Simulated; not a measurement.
# Mg2Se4, a composed functional: a self-consistent calculation at fixed positions

Program: an electronic-structure code (development build), plane waves with its own PAW datasets. The cell is a known structure type with other elements put in, at an estimated volume. It was generated, and needn't be a real material.

## Input

Lengths are in Å, energies in eV and positions fractional. Keys for the starting density, mixing and convergence are left out.

```yaml
crystal:
  lattice:
    - [3.59813, 0.0, 0.0]
    - [0.0, 4.740563, 0.0]
    - [0.0, 0.0, 5.754872]
  atoms:
    - { symbol: Mg, position: [0.0, 0.0, 0.0] }
    - { symbol: Mg, position: [0.5, 0.5, 0.5] }
    - { symbol: Se, position: [0.0, 0.203, 0.375] }
    - { symbol: Se, position: [0.5, 0.297, 0.875] }
    - { symbol: Se, position: [0.0, 0.797, 0.625] }
    - { symbol: Se, position: [0.5, 0.703, 0.125] }
kpoints:
  mp_grid: { grid: [5, 4, 3], shift: [0.0, 0.0, 0.0] }
magnetization:
  spin_polarized: false
scf:
  occupations: { method: fermi_dirac, width: 0.1451 }
  lower_state_search: "off"
hamiltonian:
  pseudopotentials: { kind: paw }
  xc: { exchange: slater, correlation: lda }
basis:
  ecutwfc: 420
```

## Result

- Free energy: -25338.1642 eV per cell, -4223.0274 eV per atom (its zero depends on the PAW datasets)
- Energy extrapolated to zero smearing: -25338.1492 eV per cell
- Valence electrons: 84
- k-points at the start of the run: 18
- Spin: not polarised

Electrons near each atom are the smooth valence density's integral over a sphere (radii in Å: Mg 1.40, Se 1.40). The spheres may overlap, only waves up to 11 Å⁻¹ are summed, and the values aren't ionic charges.

| Atom | Electrons |
|---|---|
| Mg 1 | 9.91 |
| Mg 2 | 9.91 |
| Se 3 | 15.30 |
| Se 4 | 15.30 |
| Se 5 | 15.30 |
| Se 6 | 15.30 |

Long-wave Fourier components of the smooth valence density, as its integral over the cell times exp(-iG·r), in electrons:

| h k l | d, Å | Re | Im |
|---|---|---|---|
| 0 1 1 | 3.659 | 5.62 | 0.00 |
| 0 1 -1 | 3.659 | 5.62 | 0.00 |
| 1 0 1 | 3.051 | -16.7 | 0.00 |
| 1 0 -1 | 3.051 | -16.7 | 0.00 |
| 0 0 2 | 2.877 | 14.0 | 0.00 |
| 1 1 0 | 2.866 | 26.3 | 0.00 |
| 1 -1 0 | 2.866 | 26.3 | 0.00 |
| 1 1 1 | 2.566 | -26.3 | 0.00 |
| 1 1 -1 | 2.566 | 26.3 | 0.00 |
| 1 -1 1 | 2.566 | 26.3 | 0.00 |
| 1 -1 -1 | 2.566 | -26.3 | 0.00 |
| 0 1 2 | 2.460 | 36.3 | 0.00 |
| 0 1 -2 | 2.460 | -36.3 | 0.00 |
| 0 2 0 | 2.370 | -18.0 | 0.00 |

This state isn't known to be the ground state.
